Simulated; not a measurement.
# Ag4Cd4, a composed functional: a self-consistent calculation at fixed positions

Program: an electronic-structure code (development build), plane waves with its own PAW datasets. The cell is strained, with displaced atoms. It was generated, and needn't be a real material.

## Input

Lengths are in Å, energies in eV and positions fractional. Keys for the starting density, mixing and convergence are left out.

```yaml
crystal:
  lattice:
    - [6.811136, -0.000553, 0.00519]
    - [-0.000553, 6.771344, -0.017652]
    - [0.002595, -0.008826, 3.400451]
  atoms:
    - { symbol: Ag, position: [0.952699, 0.992925, 0.974226] }
    - { symbol: Ag, position: [0.038146, 0.500055, 0.039676] }
    - { symbol: Ag, position: [0.54583, 0.028498, 0.00225] }
    - { symbol: Ag, position: [0.495685, 0.456377, 0.954449] }
    - { symbol: Cd, position: [0.252372, 0.233552, 0.518183] }
    - { symbol: Cd, position: [0.271988, 0.746477, 0.52683] }
    - { symbol: Cd, position: [0.76151, 0.23203, 0.408738] }
    - { symbol: Cd, position: [0.739014, 0.750426, 0.523532] }
kpoints:
  mp_grid: { grid: [3, 3, 5], shift: [0.0, 0.0, 0.5] }
magnetization:
  spin_polarized: false
scf:
  occupations: { method: gaussian, width: 0.1003 }
  lower_state_search: "off"
hamiltonian:
  pseudopotentials: { kind: paw }
  xc: { exchange: rpw86, correlation: vwn5 }
basis:
  ecutwfc: 420
```

## Result

- Free energy: -64186.3631 eV per cell, -8023.2954 eV per atom (its zero depends on the PAW datasets)
- Energy extrapolated to zero smearing: -64186.3562 eV per cell
- Valence electrons: 156
- k-points at the start of the run: 23
- Spin: not polarised

Electrons near each atom are the smooth valence density's integral over a sphere (radii in Å: Ag 1.40, Cd 1.40). The spheres may overlap, only waves up to 11 Å⁻¹ are summed, and the values aren't ionic charges.

| Atom | Electrons |
|---|---|
| Ag 1 | 18.20 |
| Ag 2 | 18.08 |
| Ag 3 | 18.26 |
| Ag 4 | 18.13 |
| Cd 5 | 18.81 |
| Cd 6 | 18.75 |
| Cd 7 | 18.99 |
| Cd 8 | 18.81 |

Long-wave Fourier components of the smooth valence density, as its integral over the cell times exp(-iG·r), in electrons:

| h k l | d, Å | Re | Im |
|---|---|---|---|
| 1 0 0 | 6.811 | -3.26 | 5.51 |
| 0 1 0 | 6.771 | 3.92 | -6.80 |
| 1 -1 0 | 4.802 | -0.10 | 10.6 |
| 1 1 0 | 4.802 | 0.50 | 17.3 |
| 2 0 0 | 3.406 | -8.53 | -0.89 |
| 0 0 1 | 3.400 | -1.60 | 0.86 |
| 0 2 0 | 3.386 | -5.47 | -3.25 |
| 0 1 -1 | 3.045 | 7.80 | -7.96 |
| 1 0 1 | 3.044 | 9.72 | 0.49 |
| 2 -1 0 | 3.043 | -4.34 | 10.3 |
| 2 1 0 | 3.042 | -6.06 | 1.17 |
| 1 0 -1 | 3.041 | -6.25 | 11.6 |
| 0 1 1 | 3.032 | -10.6 | -6.25 |
| 1 -2 0 | 3.032 | 3.56 | 5.17 |

This state isn't known to be the ground state.
